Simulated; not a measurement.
# Bi2O4Br2Sr2, a composed functional: a self-consistent calculation at fixed positions

Program: an electronic-structure code (development build), plane waves with its own PAW datasets. The cell matches entry 1533333 of the Crystallography Open Database, at 1.006 times its volume per atom.

## Input

Lengths are in Å, energies in eV and positions fractional. Keys for the starting density, mixing and convergence are left out.

```yaml
crystal:
  lattice:
    - [5.77987, 0.0, 0.0]
    - [2.889935, -6.425941, 0.0]
    - [0.0, 0.0, -5.658011]
  atoms:
    - { symbol: Bi, position: [0.0796, 0.8408, 0.75] }
    - { symbol: Bi, position: [0.9204, 0.1592, 0.25] }
    - { symbol: O, position: [0.247, 0.0, 0.0] }
    - { symbol: O, position: [0.753, 0.0, 0.5] }
    - { symbol: O, position: [0.753, 0.0, 0.0] }
    - { symbol: O, position: [0.247, 0.0, 0.5] }
    - { symbol: Br, position: [0.7456, 0.5088, 0.75] }
    - { symbol: Br, position: [0.2544, 0.4912, 0.25] }
    - { symbol: Sr, position: [0.3943, 0.2114, 0.75] }
    - { symbol: Sr, position: [0.6057, 0.7886, 0.25] }
kpoints:
  mp_grid: { grid: [2, 2, 2], shift: [0, 0, 0] }
magnetization:
  spin_polarized: false
scf:
  occupations: { method: fermi_dirac, width: 0.0271 }
hamiltonian:
  pseudopotentials: { kind: paw }
  xc: { exchange: pbesol, correlation: pbesol, exx: { coeff: 0.209 } }
basis:
  ecutwfc: 420
```

## Result

The hybrid ran on the mesh above. Its free energy and density were then corrected to a 4×3×3 mesh, by adding the change that a PBEsol run showed between the two meshes.

- Free energy: -39326.7999 eV per cell, -3932.6800 eV per atom (its zero depends on the PAW datasets)
- Valence electrons: 88
- k-points at the start of the run: 6
- Spin: not polarised

Electrons near each atom are the smooth valence density's integral over a sphere (radii in Å: Bi 1.40, O 0.95, Br 1.40, Sr 1.40). The spheres may overlap, only waves up to 11 Å⁻¹ are summed, and the values aren't ionic charges.

| Atom | Electrons |
|---|---|
| Bi 1 | 12.70 |
| Bi 2 | 12.70 |
| O 3 | 5.67 |
| O 4 | 5.67 |
| O 5 | 5.67 |
| O 6 | 5.67 |
| Br 7 | 6.09 |
| Br 8 | 6.09 |
| Sr 9 | 8.09 |
| Sr 10 | 8.09 |

Long-wave Fourier components of the smooth valence density, as the integral over the cell of the density times exp(-iG·r), in electrons:

| h k l | d, Å | Re | Im |
|---|---|---|---|
| 0 1 0 | 6.426 | 28.9 | 0.00 |
| 1 0 0 | 5.271 | 8.89 | 0.00 |
| 1 1 0 | 5.271 | 8.89 | 0.00 |
| 0 1 1 | 4.247 | -5.51 | 0.00 |
| 0 1 -1 | 4.247 | 5.51 | 0.00 |
| 1 0 1 | 3.857 | 8.39 | 0.00 |
| 1 0 -1 | 3.857 | -8.39 | 0.00 |
| 1 1 1 | 3.857 | -8.39 | 0.00 |
| 1 1 -1 | 3.857 | 8.39 | 0.00 |
| 1 2 0 | 3.442 | 6.39 | 0.00 |
| 1 -1 0 | 3.442 | 6.39 | 0.00 |
| 0 2 0 | 3.213 | 9.36 | 0.00 |
| 1 2 1 | 2.940 | -29.2 | 0.00 |
| 1 2 -1 | 2.940 | 29.2 | 0.00 |

This state isn't known to be the ground state.
